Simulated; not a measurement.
# O8FeP2Li2, revPBE: a self-consistent calculation at fixed positions

Program: an electronic-structure code (development build), plane waves with its own PAW datasets. The cell is a known structure type with other elements put in, at an estimated volume. It was generated, and needn't be a real material.

## Input

Lengths are in Å, energies in eV and positions fractional. Keys for the starting density, mixing and convergence are left out.

```yaml
crystal:
  lattice:
    - [5.00883218, 0.0, 0.0]
    - [2.46776932, 5.17779814, 0.0]
    - [-0.15253002, 2.26165782, 5.54087672]
  atoms:
    - { symbol: O, position: [0.033, 0.2413, 0.9237] }
    - { symbol: O, position: [0.967, 0.7587, 0.0763] }
    - { symbol: Fe, position: [0.5, 0.0, 0.0] }
    - { symbol: P, position: [0.7374, 0.5335, 0.6644] }
    - { symbol: P, position: [0.2626, 0.4665, 0.3356] }
    - { symbol: O, position: [0.5492, 0.2783, 0.6668] }
    - { symbol: O, position: [0.4508, 0.7217, 0.3332] }
    - { symbol: O, position: [0.9554, 0.726, 0.5409] }
    - { symbol: O, position: [0.0446, 0.274, 0.4591] }
    - { symbol: O, position: [0.4868, 0.7506, 0.8065] }
    - { symbol: O, position: [0.5132, 0.2494, 0.1935] }
    - { symbol: Li, position: [0.977, 0.074, 0.257] }
    - { symbol: Li, position: [0.023, 0.926, 0.743] }
kpoints:
  mp_grid: { grid: [4, 4, 3], shift: [0.0, 0.5, 0.5] }
magnetization:
  spin_polarized: false
scf:
  occupations: { method: fermi_dirac }
  lower_state_search: "off"
hamiltonian:
  pseudopotentials: { kind: paw }
  xc: revpbe
basis:
  ecutwfc: 420
```

## Result

- Free energy: -10954.9661 eV per cell, -842.6897 eV per atom (its zero depends on the PAW datasets)
- Energy extrapolated to zero smearing: -10954.8003 eV per cell
- Valence electrons: 80
- k-points at the start of the run: 24
- Spin: not polarised

Electrons near each atom are the smooth valence density's integral over a sphere (radii in Å: O 0.95, Fe 1.40, P 1.39, Li 1.40). The spheres may overlap, only waves up to 11 Å⁻¹ are summed, and the values aren't ionic charges.

| Atom | Electrons |
|---|---|
| O 1 | 5.58 |
| O 2 | 5.58 |
| Fe 3 | 15.28 |
| P 4 | 5.21 |
| P 5 | 5.21 |
| O 6 | 5.50 |
| O 7 | 5.50 |
| O 8 | 5.56 |
| O 9 | 5.56 |
| O 10 | 5.57 |
| O 11 | 5.57 |
| Li 12 | 3.21 |
| Li 13 | 3.21 |

Long-wave Fourier components of the smooth valence density, as its integral over the cell times exp(-iG·r), in electrons:

| h k l | d, Å | Re | Im |
|---|---|---|---|
| 0 0 1 | 5.541 | 7.84 | 0.00 |
| 0 1 0 | 4.794 | 8.94 | 0.00 |
| 0 1 1 | 4.582 | 17.1 | 0.00 |
| 1 1 0 | 4.443 | -10.0 | 0.00 |
| 1 0 0 | 4.433 | -9.18 | 0.00 |
| 1 0 -1 | 3.850 | -7.15 | 0.00 |
| 1 1 1 | 3.759 | -5.27 | 0.00 |
| 1 1 -1 | 3.233 | -16.2 | 0.00 |
| 1 0 1 | 3.171 | -14.6 | 0.00 |
| 0 1 -1 | 3.093 | 16.5 | 0.00 |
| 0 1 2 | 2.925 | 7.90 | 0.00 |
| 1 -1 -1 | 2.814 | -11.8 | 0.00 |
| 1 2 1 | 2.783 | -12.0 | 0.00 |
| 0 0 2 | 2.770 | 7.64 | 0.00 |

This state isn't known to be the ground state.
